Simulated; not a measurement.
# Ce4Sn2HgZn9, PBE: a self-consistent calculation at fixed positions

Program: an electronic-structure code (development build), plane waves with its own PAW datasets. The cell is a crystal's, with a point defect. It was generated, and needn't be a real material.

## Input

Lengths are in Å, energies in eV and positions fractional. Keys for the starting density, mixing and convergence are left out.

```yaml
crystal:
  lattice:
    - [4.427148, -0.049507, -0.064123]
    - [2.305001, -8.458189, -0.090352]
    - [0.129593, -0.063791, -9.200052]
  atoms:
    - { symbol: Ce, position: [0.81751, 0.419587, 0.760802] }
    - { symbol: Ce, position: [0.209663, 0.58695, 0.25822] }
    - { symbol: Ce, position: [0.989015, 0.00942, 0.001462] }
    - { symbol: Ce, position: [0.023768, 0.986512, 0.491529] }
    - { symbol: Sn, position: [0.432113, 0.114096, 0.739173] }
    - { symbol: Sn, position: [0.550784, 0.907536, 0.254231] }
    - { symbol: Hg, position: [0.198662, 0.646805, 0.894485] }
    - { symbol: Zn, position: [0.798072, 0.365467, 0.393729] }
    - { symbol: Zn, position: [0.787114, 0.374962, 0.099862] }
    - { symbol: Zn, position: [0.178925, 0.626602, 0.606601] }
    - { symbol: Zn, position: [0.342894, 0.30675, 0.985183] }
    - { symbol: Zn, position: [0.65848, 0.674076, 0.480165] }
    - { symbol: Zn, position: [0.675085, 0.691669, 0.005709] }
    - { symbol: Zn, position: [0.360993, 0.319125, 0.519025] }
    - { symbol: Zn, position: [0.623438, 0.798032, 0.754753] }
    - { symbol: Zn, position: [0.359795, 0.202134, 0.237303] }
kpoints:
  mp_grid: { grid: [4, 2, 2], shift: [0.0, 0.0, 0.0] }
magnetization:
  spin_polarized: false
scf:
  occupations: { method: fermi_dirac }
  lower_state_search: "off"
hamiltonian:
  pseudopotentials: { kind: paw }
  xc: pbe
basis:
  ecutwfc: 420
```

## Result

- Free energy: -82040.8806 eV per cell, -5127.5550 eV per atom (its zero depends on the PAW datasets)
- Energy extrapolated to zero smearing: -82040.3945 eV per cell
- Valence electrons: 204
- k-points at the start of the run: 12
- Spin: not polarised

Electrons near each atom are the smooth valence density's integral over a sphere (radii in Å: Ce 1.40, Sn 1.40, Hg 1.40, Zn 1.40). The spheres may overlap, only waves up to 11 Å⁻¹ are summed, and the values aren't ionic charges.

| Atom | Electrons |
|---|---|
| Ce 1 | 9.35 |
| Ce 2 | 9.31 |
| Ce 3 | 9.26 |
| Ce 4 | 9.26 |
| Sn 5 | 12.39 |
| Sn 6 | 12.43 |
| Hg 7 | 18.86 |
| Zn 8 | 11.34 |
| Zn 9 | 11.34 |
| Zn 10 | 11.41 |
| Zn 11 | 11.42 |
| Zn 12 | 11.37 |
| Zn 13 | 11.52 |
| Zn 14 | 11.37 |
| Zn 15 | 11.28 |
| Zn 16 | 11.30 |

Long-wave Fourier components of the smooth valence density, as its integral over the cell times exp(-iG·r), in electrons:

| h k l | d, Å | Re | Im |
|---|---|---|---|
| 0 0 1 | 9.197 | 6.50 | 4.84 |
| 0 1 0 | 8.431 | -22.9 | 5.45 |
| 0 1 1 | 6.257 | -18.0 | -0.89 |
| 0 1 -1 | 6.174 | 14.3 | 7.56 |
| 0 0 2 | 4.598 | 9.84 | 7.91 |
| 1 1 0 | 4.303 | -20.0 | 4.99 |
| 1 0 0 | 4.258 | -21.0 | -6.11 |
| 0 2 0 | 4.216 | -22.0 | -6.49 |
| 0 1 2 | 4.060 | -28.7 | -2.80 |
| 0 1 -2 | 4.014 | -9.62 | 5.70 |
| 1 1 1 | 3.945 | -9.69 | 2.23 |
| 1 0 1 | 3.899 | 11.1 | 0.17 |
| 1 1 -1 | 3.852 | 11.5 | 2.71 |
| 0 2 1 | 3.852 | 14.8 | -9.07 |

This state isn't known to be the ground state.
